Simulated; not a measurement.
# Zn3AgF6, r2SCAN: a self-consistent calculation at fixed positions

Program: an electronic-structure code (development build), plane waves with its own PAW datasets. The cell is a stack of two films. It was generated, and needn't be a real material.

## Input

Lengths are in Å, energies in eV and positions fractional. Keys for the starting density, mixing and convergence are left out.

```yaml
crystal:
  lattice:
    - [3.830476, -0.008722, 0.041106]
    - [0.008722, -3.84905, 0.017925]
    - [0.089634, -0.039086, 8.610661]
  atoms:
    - { symbol: Zn, position: [0.503164, 0.682169, 0.356446] }
    - { symbol: Ag, position: [0.956347, 0.206371, 0.121632] }
    - { symbol: F, position: [0.467867, 0.682538, 0.095256] }
    - { symbol: F, position: [0.507551, 0.22548, 0.353457] }
    - { symbol: F, position: [0.011865, 0.682794, 0.361615] }
    - { symbol: Zn, position: [0.854863, 0.835888, 0.888094] }
    - { symbol: Zn, position: [0.394438, 0.301115, 0.648642] }
    - { symbol: F, position: [0.871164, 0.333751, 0.872411] }
    - { symbol: F, position: [0.360125, 0.812958, 0.875146] }
    - { symbol: F, position: [0.895421, 0.823412, 0.670045] }
kpoints:
  mp_grid: { grid: [5, 5, 2], shift: [0.0, 0.0, 0.0] }
magnetization:
  spin_polarized: false
scf:
  occupations: { method: fermi_dirac, width: 0.0185 }
  lower_state_search: "off"
hamiltonian:
  pseudopotentials: { kind: paw }
  xc: r2scan
basis:
  ecutwfc: 500
```

## Result

- Free energy: -22438.4795 eV per cell, -2243.8480 eV per atom (its zero depends on the PAW datasets)
- Energy extrapolated to zero smearing: -22438.4747 eV per cell
- Valence electrons: 97
- k-points at the start of the run: 26
- Spin: not polarised

Electrons near each atom are the smooth valence density's integral over a sphere (radii in Å: Zn 1.40, Ag 1.40, F 0.96). The spheres may overlap, only waves up to 11 Å⁻¹ are summed, and the values aren't ionic charges.

| Atom | Electrons |
|---|---|
| Zn 1 | 12.06 |
| Ag 2 | 17.85 |
| F 3 | 6.68 |
| F 4 | 6.80 |
| F 5 | 6.77 |
| Zn 6 | 12.27 |
| Zn 7 | 10.57 |
| F 8 | 6.79 |
| F 9 | 6.79 |
| F 10 | 6.72 |

Long-wave Fourier components of the smooth valence density, as its integral over the cell times exp(-iG·r), in electrons:

| h k l | d, Å | Re | Im |
|---|---|---|---|
| 0 0 1 | 8.609 | 11.2 | -3.65 |
| 0 0 2 | 4.304 | -6.79 | 8.03 |
| 0 1 0 | 3.849 | -0.08 | 4.61 |
| 1 0 0 | 3.830 | 2.27 | 7.82 |
| 1 0 1 | 3.527 | 15.4 | 11.9 |
| 0 1 1 | 3.526 | 4.23 | 3.80 |
| 0 1 -1 | 3.502 | 10.9 | -6.85 |
| 1 0 -1 | 3.472 | 17.6 | 4.98 |
| 1 0 2 | 2.892 | -4.49 | -6.60 |
| 0 1 2 | 2.882 | -24.3 | -0.86 |
| 0 0 3 | 2.870 | 8.79 | -5.81 |
| 0 1 -2 | 2.856 | 25.2 | 3.02 |
| 1 0 -2 | 2.832 | 7.12 | 7.23 |
| 1 1 0 | 2.721 | 7.40 | -1.06 |

This state isn't known to be the ground state.
